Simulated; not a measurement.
# Cr2O2Cl2, revPBE0: a self-consistent calculation at fixed positions

Program: an electronic-structure code (development build), plane waves with its own PAW datasets. The cell is a known structure type with other elements put in, at an estimated volume. It was generated, and needn't be a real material.

## Input

Lengths are in Å, energies in eV and positions fractional. Keys for the starting density, mixing and convergence are left out.

```yaml
crystal:
  lattice:
    - [3.69301, 0.0, 0.0]
    - [0.0, 3.089777, 0.0]
    - [0.0, 0.0, 7.992122]
  atoms:
    - { symbol: Cr, position: [0.25, 0.25, 0.102], spin: 3.0 }
    - { symbol: Cr, position: [0.75, 0.75, 0.898], spin: 3.0 }
    - { symbol: O, position: [0.25, 0.75, 0.965] }
    - { symbol: O, position: [0.75, 0.25, 0.035] }
    - { symbol: Cl, position: [0.25, 0.75, 0.32] }
    - { symbol: Cl, position: [0.75, 0.25, 0.68] }
kpoints:
  mp_grid: { grid: [5, 6, 3], shift: [0, 0, 0] }
magnetization:
  spin_polarized: true
scf:
  occupations: { method: fermi_dirac }
hamiltonian:
  pseudopotentials: { kind: paw }
  xc: revpbe0
basis:
  ecutwfc: 420
```

## Result

- Free energy: -10065.6212 eV per cell, -1677.6035 eV per atom (its zero depends on the PAW datasets)
- Energy extrapolated to zero smearing: -10065.6212 eV per cell
- Valence electrons: 54
- k-points at the start of the run: 24
- Spin: collinear
- Total spin moment of the cell: about 6.0 μB

Electrons near each atom are the smooth valence density's integral over a sphere (radii in Å: Cr 1.40, O 0.95, Cl 1.28). The spheres may overlap, only waves up to 11 Å⁻¹ are summed, and the values aren't ionic charges. The spin moments are the program's own, from other spheres that don't overlap.

| Atom | Electrons | Spin moment, μB |
|---|---|---|
| Cr 1 | 14.36 | 2.38 |
| Cr 2 | 14.36 | 2.38 |
| O 3 | 5.94 | 0.03 |
| O 4 | 5.94 | 0.03 |
| Cl 5 | 6.33 | 0.01 |
| Cl 6 | 6.33 | 0.01 |

Long-wave Fourier components of the smooth valence density, as its integral over the cell times exp(-iG·r), in electrons:

| h k l | d, Å | Re | Im |
|---|---|---|---|
| 0 0 1 | 7.992 | 26.6 | 0.00 |
| 0 0 2 | 3.996 | 9.26 | 0.00 |
| 1 0 1 | 3.352 | -17.0 | 0.00 |
| 1 0 -1 | 3.352 | 17.0 | 0.00 |
| 0 1 1 | 2.882 | -6.64 | 0.00 |
| 0 1 -1 | 2.882 | 6.64 | 0.00 |
| 1 0 2 | 2.712 | -8.55 | 0.00 |
| 1 0 -2 | 2.712 | 8.55 | 0.00 |
| 0 0 3 | 2.664 | 6.36 | 0.00 |
| 0 1 2 | 2.444 | -22.4 | 0.00 |
| 0 1 -2 | 2.444 | 22.4 | 0.00 |
| 1 1 0 | 2.370 | -3.55 | 0.00 |
| 1 -1 0 | 2.370 | 3.55 | 0.00 |
| 1 1 1 | 2.272 | -6.74 | 0.00 |

This state isn't known to be the ground state. A hybrid can settle in a wrong state on a partly filled d or f shell, so these values are doubtful.
